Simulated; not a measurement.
# Br6Mo2Cs2, r2SCAN: a self-consistent calculation at fixed positions

Program: an electronic-structure code (development build), plane waves with its own PAW datasets. The cell is a known structure type with other elements put in, then strained and with its atoms displaced. It was generated, and needn't be a real material.

## Input

Lengths are in Å, energies in eV and positions fractional. Keys for the starting density, mixing and convergence are left out.

```yaml
crystal:
  lattice:
    - [3.770726, 6.433746, -0.027846]
    - [-3.753947, 6.424059, -0.028746]
    - [0.000748, -0.02713, 6.318033]
  atoms:
    - { symbol: Br, position: [0.178204, 0.161021, 0.244087] }
    - { symbol: Br, position: [0.816308, 0.308002, 0.752758] }
    - { symbol: Br, position: [0.695864, 0.171608, 0.262226] }
    - { symbol: Br, position: [0.862306, 0.807101, 0.769105] }
    - { symbol: Br, position: [0.201077, 0.66584, 0.249711] }
    - { symbol: Br, position: [0.334971, 0.829706, 0.764696] }
    - { symbol: Mo, position: [0.995187, 0.029894, 0.984697] }
    - { symbol: Mo, position: [0.984472, 0.007325, 0.518154] }
    - { symbol: Cs, position: [0.326397, 0.34604, 0.752448] }
    - { symbol: Cs, position: [0.67308, 0.703601, 0.253341] }
kpoints:
  mp_grid: { grid: [3, 3, 3], shift: [0.0, 0.5, 0.0] }
magnetization:
  spin_polarized: false
scf:
  occupations: { method: fermi_dirac }
  lower_state_search: "off"
hamiltonian:
  pseudopotentials: { kind: paw }
  xc: r2scan
basis:
  ecutwfc: 500
```

## Result

- Free energy: -38072.8413 eV per cell, -3807.2841 eV per atom (its zero depends on the PAW datasets)
- Energy extrapolated to zero smearing: -38072.6640 eV per cell
- Valence electrons: 88
- k-points at the start of the run: 14
- Spin: not polarised

Electrons near each atom are the smooth valence density's integral over a sphere (radii in Å: Br 1.40, Mo 1.40, Cs 1.40). The spheres may overlap, only waves up to 11 Å⁻¹ are summed, and the values aren't ionic charges.

| Atom | Electrons |
|---|---|
| Br 1 | 6.16 |
| Br 2 | 6.38 |
| Br 3 | 6.24 |
| Br 4 | 6.18 |
| Br 5 | 6.12 |
| Br 6 | 6.17 |
| Mo 7 | 12.65 |
| Mo 8 | 12.58 |
| Cs 9 | 6.68 |
| Cs 10 | 6.68 |

Long-wave Fourier components of the smooth valence density, as its integral over the cell times exp(-iG·r), in electrons:

| h k l | d, Å | Re | Im |
|---|---|---|---|
| 1 0 0 | 6.502 | 23.4 | 0.89 |
| 0 1 0 | 6.487 | 23.8 | -1.75 |
| 1 1 0 | 6.429 | 24.9 | -0.31 |
| 0 0 1 | 6.318 | 1.09 | 2.47 |
| 1 0 -1 | 4.540 | -0.54 | -4.13 |
| 0 1 -1 | 4.536 | -1.31 | -1.32 |
| 1 1 -1 | 4.526 | 1.55 | -5.59 |
| 1 0 1 | 4.521 | 1.45 | 1.60 |
| 0 1 1 | 4.516 | 1.55 | 0.06 |
| 1 1 1 | 4.487 | -2.31 | 0.78 |
| 1 -1 0 | 3.762 | 18.6 | 4.94 |
| 2 1 0 | 3.728 | 18.4 | 1.51 |
| 1 2 0 | 3.720 | 18.2 | -7.92 |
| 2 0 0 | 3.251 | 0.92 | 4.23 |

This state isn't known to be the ground state.
